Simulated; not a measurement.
# IAs4O6K, r2SCAN: a self-consistent calculation at fixed positions

Program: an electronic-structure code (development build), plane waves with its own PAW datasets. The cell is disordered. It was generated, and needn't be a real material.

## Input

Lengths are in Å, energies in eV and positions fractional. Keys for the starting density, mixing and convergence are left out.

```yaml
crystal:
  lattice:
    - [6.295821, 0.198154, 0.400485]
    - [-0.488856, 6.40423, -0.589812]
    - [1.174749, -0.022011, 6.049314]
  atoms:
    - { symbol: I, position: [0.622425, 0.872216, 0.583943] }
    - { symbol: As, position: [0.301633, 0.304848, 0.196962] }
    - { symbol: As, position: [0.887518, 0.479808, 0.481447] }
    - { symbol: As, position: [0.160714, 0.700525, 0.739993] }
    - { symbol: As, position: [0.154982, 0.908939, 0.356989] }
    - { symbol: O, position: [0.660182, 0.510747, 0.876997] }
    - { symbol: O, position: [0.488952, 0.489095, 0.476468] }
    - { symbol: O, position: [0.506681, 0.261023, 0.720767] }
    - { symbol: O, position: [0.591294, 0.67081, 0.201535] }
    - { symbol: O, position: [0.33285, 0.64864, 0.04555] }
    - { symbol: O, position: [0.932047, 0.635599, 0.119428] }
    - { symbol: K, position: [0.826136, 0.102208, 0.054019] }
kpoints:
  mp_grid: { grid: [3, 3, 3], shift: [0.0, 0.0, 0.0] }
magnetization:
  spin_polarized: false
scf:
  occupations: { method: gaussian, width: 0.2709 }
  lower_state_search: "off"
hamiltonian:
  pseudopotentials: { kind: paw }
  xc: r2scan
basis:
  ecutwfc: 500
```

## Result

- Free energy: -31914.1755 eV per cell, -2659.5146 eV per atom (its zero depends on the PAW datasets)
- Energy extrapolated to zero smearing: -31914.0311 eV per cell
- Valence electrons: 122
- k-points at the start of the run: 14
- Spin: not polarised

Electrons near each atom are the smooth valence density's integral over a sphere (radii in Å: I 1.40, As 1.40, O 0.95, K 1.40). The spheres may overlap, only waves up to 11 Å⁻¹ are summed, and the values aren't ionic charges.

| Atom | Electrons |
|---|---|
| I 1 | 14.90 |
| As 2 | 13.43 |
| As 3 | 13.48 |
| As 4 | 13.47 |
| As 5 | 13.52 |
| O 6 | 5.23 |
| O 7 | 5.28 |
| O 8 | 5.23 |
| O 9 | 5.22 |
| O 10 | 5.29 |
| O 11 | 5.29 |
| K 12 | 7.80 |

Long-wave Fourier components of the smooth valence density, as the integral over the cell of the density times exp(-iG·r), in electrons:

| h k l | d, Å | Re | Im |
|---|---|---|---|
| 0 1 0 | 6.410 | -15.7 | 19.9 |
| 1 0 0 | 6.106 | -3.28 | -4.28 |
| 0 0 1 | 5.934 | -14.8 | -8.42 |
| 1 0 1 | 4.909 | -11.3 | -12.6 |
| 0 1 -1 | 4.585 | 7.15 | -7.75 |
| 1 -1 0 | 4.475 | -1.16 | -9.28 |
| 1 1 0 | 4.369 | 2.36 | 4.45 |
| 0 1 1 | 4.156 | -13.0 | -9.79 |
| 1 -1 1 | 4.102 | 5.67 | -13.7 |
| 1 0 -1 | 3.808 | 9.33 | 1.45 |
| 1 1 1 | 3.721 | 0.85 | 15.3 |
| 1 1 -1 | 3.346 | 19.7 | 6.57 |
| 1 -1 -1 | 3.207 | 9.68 | 27.4 |
| 0 2 0 | 3.205 | -0.88 | 6.30 |

This state isn't known to be the ground state.
